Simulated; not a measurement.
# SmAs, a composed functional: a self-consistent calculation at fixed positions

Program: an electronic-structure code (development build), plane waves with its own PAW datasets. The cell is a known structure type with other elements put in, then strained and with its atoms displaced. It was generated, and needn't be a real material.

## Input

Lengths are in Å, energies in eV and positions fractional. Keys for the starting density, mixing and convergence are left out.

```yaml
crystal:
  lattice:
    - [-0.061398, 2.874071, 2.968816]
    - [2.87405, -0.017493, 2.924911]
    - [2.875503, 2.831619, -0.018946]
  atoms:
    - { symbol: Sm, position: [0.982662, 0.024301, 0.002143] }
    - { symbol: As, position: [0.488122, 0.506179, 0.51824] }
kpoints:
  mp_grid: { grid: [5, 5, 5], shift: [0.5, 0.0, 0.5] }
magnetization:
  spin_polarized: false
scf:
  occupations: { method: fermi_dirac }
  lower_state_search: "off"
hamiltonian:
  pseudopotentials: { kind: paw }
  xc: { exchange: { b88: 0.28, rpw86: 0.72 }, correlation: lda }
basis:
  ecutwfc: 420
```

## Result

- Free energy: -13285.7493 eV per cell, -6642.8746 eV per atom (its zero depends on the PAW datasets)
- Energy extrapolated to zero smearing: -13285.5447 eV per cell
- Valence electrons: 31
- k-points at the start of the run: 63
- Spin: not polarised

Electrons near each atom are the smooth valence density's integral over a sphere (radii in Å: Sm 1.40, As 1.40). The spheres may overlap, only waves up to 11 Å⁻¹ are summed, and the values aren't ionic charges.

| Atom | Electrons |
|---|---|
| Sm 1 | 13.76 |
| As 2 | 14.36 |

Long-wave Fourier components of the smooth valence density, as its integral over the cell times exp(-iG·r), in electrons:

| h k l | d, Å | Re | Im |
|---|---|---|---|
| 1 0 0 | 3.413 | -1.34 | 0.24 |
| 0 1 0 | 3.347 | -1.44 | -1.04 |
| 0 0 1 | 3.347 | -1.27 | 1.13 |
| 1 1 1 | 3.319 | -1.33 | 0.31 |
| 1 1 0 | 2.956 | 18.6 | -0.01 |
| 0 1 1 | 2.905 | 18.1 | -2.91 |
| 1 0 1 | 2.861 | 18.1 | 0.38 |
| 1 0 -1 | 2.094 | 12.8 | 2.08 |
| 2 1 1 | 2.064 | 12.7 | 0.25 |
| 1 -1 0 | 2.060 | 12.5 | 2.22 |
| 1 2 1 | 2.050 | 12.5 | -1.97 |
| 0 1 -1 | 2.047 | 12.5 | -0.19 |
| 1 1 2 | 2.018 | 12.2 | -1.75 |
| 2 1 0 | 1.792 | -2.13 | -0.42 |

A later search on this cell and these settings reached a state 38 meV per atom lower, so the state above isn't the ground state.
